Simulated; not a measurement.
# Al2Rb2O4, PBE with spin-orbit coupling: a self-consistent calculation at fixed positions

Program: an electronic-structure code (development build), plane waves with its own PAW datasets. The cell is a known structure type with other elements put in, at an estimated volume, with no exact symmetry. It was generated, and needn't be a real material.

## Input

Lengths are in Å, energies in eV and positions fractional. Keys for the starting density, mixing and convergence are left out.

```yaml
crystal:
  lattice:
    - [0.03753796, 4.05955743, 4.06663229]
    - [4.20556623, -0.00604087, 4.11021112]
    - [4.22001599, 4.11758601, -0.02049063]
  atoms:
    - { symbol: Al, position: [0.125892, 0.125878, 0.118644] }
    - { symbol: Al, position: [0.866387, 0.88348, 0.865671] }
    - { symbol: Rb, position: [0.376656, 0.378475, 0.359584] }
    - { symbol: Rb, position: [0.626083, 0.607538, 0.636178] }
    - { symbol: O, position: [0.001216, 0.992678, 0.014135] }
    - { symbol: O, position: [0.503289, 0.996566, 0.013195] }
    - { symbol: O, position: [0.01137, 0.991586, 0.484429] }
    - { symbol: O, position: [0.00433, 0.507496, 0.981421] }
kpoints:
  mp_grid: { grid: [4, 4, 4], shift: [0.5, 0.5, 0.5] }
magnetization:
  noncollinear: true
  spin_orbit: true
scf:
  occupations: { method: fermi_dirac }
hamiltonian:
  pseudopotentials: { kind: paw_fr }
  xc: pbe
basis:
  ecutwfc: 420
```

## Result

- Free energy: -9890.1929 eV per cell, -1236.2741 eV per atom (its zero depends on the PAW datasets)
- Energy extrapolated to zero smearing: -9890.1929 eV per cell
- Valence electrons: 48
- k-points at the start of the run: 32
- Spin: spinor wavefunctions, with every site's spin moment under 0.01 μB

Electrons near each atom are the smooth valence density's integral over a sphere (radii in Å: Al 1.40, Rb 1.40, O 0.95). The spheres may overlap, only waves up to 11 Å⁻¹ are summed, and the values aren't ionic charges.

| Atom | Electrons |
|---|---|
| Al 1 | 4.29 |
| Al 2 | 3.93 |
| Rb 3 | 7.45 |
| Rb 4 | 7.45 |
| O 5 | 5.76 |
| O 6 | 5.81 |
| O 7 | 5.76 |
| O 8 | 5.75 |

Long-wave Fourier components of the smooth valence density, as the integral over the cell of the density times exp(-iG·r), in electrons:

| h k l | d, Å | Re | Im |
|---|---|---|---|
| 0 0 1 | 4.802 | 4.99 | -0.89 |
| 0 1 0 | 4.780 | 3.74 | 0.47 |
| 1 1 1 | 4.769 | -4.12 | -0.16 |
| 1 0 0 | 4.712 | 4.19 | -0.36 |
| 0 1 1 | 4.194 | -0.11 | -1.79 |
| 1 1 0 | 4.098 | 0.77 | 0.53 |
| 1 0 1 | 4.091 | -1.01 | 0.37 |
| 1 1 2 | 2.947 | -8.76 | -0.39 |
| 1 2 1 | 2.939 | -8.71 | -1.14 |
| 1 0 -1 | 2.923 | 8.66 | 0.02 |
| 0 1 -1 | 2.918 | 8.61 | 2.22 |
| 1 -1 0 | 2.910 | 8.57 | -1.07 |
| 2 1 1 | 2.873 | -8.47 | -1.22 |
| 1 2 2 | 2.527 | 12.1 | 1.97 |

This state isn't known to be the ground state.
